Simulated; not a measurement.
# LiZnP, PBE: a self-consistent calculation at fixed positions

Program: an electronic-structure code (development build), plane waves with its own PAW datasets. The cell matches entry 1538772 of the Crystallography Open Database, at 1.026 times its volume per atom.

## Input

Lengths are in Å, energies in eV and positions fractional. Keys for the starting density, mixing and convergence are left out.

```yaml
crystal:
  lattice:
    - [0.0, 2.914785, 2.914785]
    - [2.914785, 0.0, 2.914785]
    - [2.914785, 2.914785, 0.0]
  atoms:
    - { symbol: Li, position: [0.75, 0.75, 0.75], spin: 0.3333 }
    - { symbol: Zn, position: [0.25, 0.25, 0.25], spin: 0.3333 }
    - { symbol: P, position: [0.0, 0.0, 0.0], spin: 0.3333 }
kpoints:
  mp_grid: { grid: [5, 5, 5], shift: [0.0, 0.0, 0.0] }
magnetization:
  spin_polarized: true
scf:
  occupations: { method: fermi_dirac, width: 0.0907 }
hamiltonian:
  pseudopotentials: { kind: paw }
  xc: pbe
basis:
  ecutwfc: 420
total_charge: 1.0
```

## Result

- Free energy: -4286.4482 eV per cell, -1428.8161 eV per atom (its zero depends on the PAW datasets)
- Energy extrapolated to zero smearing: -4286.4308 eV per cell
- Valence electrons: 19
- k-points at the start of the run: 10
- Spin: collinear, with every site's spin moment under 0.01 μB

Electrons near each atom are the smooth valence density's integral over a sphere (radii in Å: Li 1.40, Zn 1.40, P 1.39). The spheres may overlap, only waves up to 11 Å⁻¹ are summed, and the values aren't ionic charges.

| Atom | Electrons |
|---|---|
| Li 1 | 2.77 |
| Zn 2 | 11.06 |
| P 3 | 4.25 |

Long-wave Fourier components of the smooth valence density, as its integral over the cell times exp(-iG·r), in electrons:

| h k l | d, Å | Re | Im |
|---|---|---|---|
| 0 0 1 | 3.366 | 2.13 | -6.91 |
| 0 1 0 | 3.366 | 2.13 | -6.91 |
| 1 0 0 | 3.366 | 2.13 | -6.91 |
| 1 1 1 | 3.366 | 2.13 | 6.91 |
| 0 1 1 | 2.915 | -8.45 | 0.00 |
| 1 0 1 | 2.915 | -8.45 | 0.00 |
| 1 1 0 | 2.915 | -8.45 | 0.00 |
| 0 1 -1 | 2.061 | 8.42 | 0.00 |
| 1 0 -1 | 2.061 | 8.42 | 0.00 |
| 1 1 2 | 2.061 | 8.42 | 0.00 |
| 1 2 1 | 2.061 | 8.42 | 0.00 |
| 1 -1 0 | 2.061 | 8.42 | 0.00 |
| 2 1 1 | 2.061 | 8.42 | 0.00 |
| 0 1 2 | 1.758 | -0.03 | 4.29 |

This state isn't known to be the ground state.
